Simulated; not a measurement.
# Y4Ir4Pb2, PBE +U: a self-consistent calculation at fixed positions

Program: an electronic-structure code (development build), plane waves with its own PAW datasets. The cell is a known structure type with other elements put in, then strained and with its atoms displaced. It was generated, and needn't be a real material.

## Input

Lengths are in Å, energies in eV and positions fractional. Keys for the starting density, mixing and convergence are left out.

```yaml
crystal:
  lattice:
    - [7.477912, -0.03381, 0.081135]
    - [-0.03381, 7.728041, -0.102833]
    - [0.038021, -0.048189, 3.708026]
  atoms:
    - { symbol: "Y", position: [0.166455, 0.657701, 0.513122] }
    - { symbol: "Y", position: [0.317801, 0.173994, 0.487989] }
    - { symbol: "Y", position: [0.827729, 0.342703, 0.476235] }
    - { symbol: "Y", position: [0.674463, 0.838368, 0.490021] }
    - { symbol: Ir, position: [0.360167, 0.866133, 0.018304], spin: 1.0 }
    - { symbol: Ir, position: [0.116463, 0.374647, 0.967654], spin: 1.0 }
    - { symbol: Ir, position: [0.654705, 0.135411, 0.017856], spin: 1.0 }
    - { symbol: Ir, position: [0.871429, 0.622106, 0.031029], spin: 1.0 }
    - { symbol: Pb, position: [0.012169, 0.984277, 0.018831] }
    - { symbol: Pb, position: [0.496328, 0.512763, 0.063271] }
kpoints:
  mp_grid: { grid: [3, 3, 5], shift: [0.5, 0.0, 0.0] }
magnetization:
  spin_polarized: true
scf:
  occupations: { method: methfessel_paxton, width: 0.0873 }
hamiltonian:
  pseudopotentials: { kind: paw }
  xc: pbe
  hubbard:
    projectors: all-electron-ortho-atomic
    sites: [{ species: Ir, l: d, u_eff: 0.71 }]
basis:
  ecutwfc: 420
```

## Result

- Free energy: -86951.6684 eV per cell, -8695.1668 eV per atom (its zero depends on the PAW datasets)
- Energy extrapolated to zero smearing: -86951.6683 eV per cell
- Valence electrons: 140
- k-points at the start of the run: 23
- Spin: collinear, with every site's spin moment under 0.01 μB

Electrons near each atom are the smooth valence density's integral over a sphere (radii in Å: Y 1.40, Ir 1.40, Pb 1.40). The spheres may overlap, only waves up to 11 Å⁻¹ are summed, and the values aren't ionic charges.

| Atom | Electrons |
|---|---|
| Y 1 | 9.09 |
| Y 2 | 8.96 |
| Y 3 | 9.14 |
| Y 4 | 8.99 |
| Ir 5 | 16.03 |
| Ir 6 | 16.13 |
| Ir 7 | 16.01 |
| Ir 8 | 16.15 |
| Pb 9 | 12.15 |
| Pb 10 | 12.13 |

Long-wave Fourier components of the smooth valence density, as its integral over the cell times exp(-iG·r), in electrons:

| h k l | d, Å | Re | Im |
|---|---|---|---|
| 0 1 0 | 7.726 | -2.64 | 1.56 |
| 1 0 0 | 7.476 | 4.54 | 0.46 |
| 1 -1 0 | 5.396 | -14.4 | 0.67 |
| 1 1 0 | 5.350 | -9.48 | -1.68 |
| 0 2 0 | 3.863 | 3.44 | 0.93 |
| 2 0 0 | 3.738 | -3.01 | -0.93 |
| 0 0 1 | 3.706 | 38.7 | -8.60 |
| 1 -2 0 | 3.444 | -12.5 | -2.13 |
| 1 2 0 | 3.420 | 16.7 | 2.17 |
| 0 1 -1 | 3.376 | -1.90 | 1.03 |
| 2 -1 0 | 3.376 | 10.0 | -4.43 |
| 2 1 0 | 3.354 | -19.6 | 0.86 |
| 1 0 1 | 3.349 | 6.44 | 4.60 |
| 0 1 1 | 3.308 | 2.57 | 1.70 |

This state isn't known to be the ground state.
